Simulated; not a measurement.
# LuS2K, PBE: a self-consistent calculation at fixed positions

Program: an electronic-structure code (development build), plane waves with its own PAW datasets. The cell is a known structure type with other elements put in, at an estimated volume, with no exact symmetry. It was generated, and needn't be a real material.

## Input

Lengths are in Å, energies in eV and positions fractional. Keys for the starting density, mixing and convergence are left out.

```yaml
crystal:
  lattice:
    - [1.85554543, 3.29266858, 0.00662028]
    - [-1.96475882, 3.35572314, 0.01749667]
    - [0.0156582, -2.18957024, 7.54654939]
  atoms:
    - { symbol: Lu, position: [0.507343, 0.508791, 0.482764] }
    - { symbol: S, position: [0.278708, 0.188204, 0.710007] }
    - { symbol: S, position: [0.800034, 0.766143, 0.314617] }
    - { symbol: K, position: [0.024671, 0.939962, 0.989719] }
kpoints:
  mp_grid: { grid: [6, 5, 3], shift: [0.0, 0.5, 0.5] }
magnetization:
  spin_polarized: false
scf:
  occupations: { method: fermi_dirac }
hamiltonian:
  pseudopotentials: { kind: paw }
  xc: pbe
basis:
  ecutwfc: 420
```

## Result

- Free energy: -18081.3023 eV per cell, -4520.3256 eV per atom (its zero depends on the PAW datasets)
- Energy extrapolated to zero smearing: -18081.3023 eV per cell
- Valence electrons: 46
- k-points at the start of the run: 46
- Spin: not polarised

Electrons near each atom are the smooth valence density's integral over a sphere (radii in Å: Lu 1.40, S 1.32, K 1.40). The spheres may overlap, only waves up to 11 Å⁻¹ are summed, and the values aren't ionic charges.

| Atom | Electrons |
|---|---|
| Lu 1 | 22.97 |
| S 2 | 5.38 |
| S 3 | 5.55 |
| K 4 | 7.87 |

Long-wave Fourier components of the smooth valence density, as its integral over the cell times exp(-iG·r), in electrons:

| h k l | d, Å | Re | Im |
|---|---|---|---|
| 0 0 1 | 7.554 | -18.6 | -1.63 |
| 0 0 2 | 3.777 | 18.9 | 5.82 |
| 0 1 0 | 3.327 | -11.4 | 3.29 |
| 1 1 -1 | 3.284 | -12.1 | 4.60 |
| 1 0 0 | 3.231 | -12.1 | -0.11 |
| 0 1 -1 | 3.213 | 16.8 | -2.60 |
| 1 1 0 | 3.195 | 17.2 | -0.03 |
| 1 0 -1 | 3.138 | 17.0 | -2.90 |
| 0 1 1 | 2.900 | 25.5 | 3.25 |
| 1 1 -2 | 2.857 | 25.3 | -4.50 |
| 1 0 1 | 2.827 | 25.5 | -0.87 |
| 1 1 1 | 2.689 | -9.14 | 0.71 |
| 0 1 -2 | 2.688 | -9.40 | 5.98 |
| 1 0 -2 | 2.651 | -8.75 | 2.66 |

This state isn't known to be the ground state.
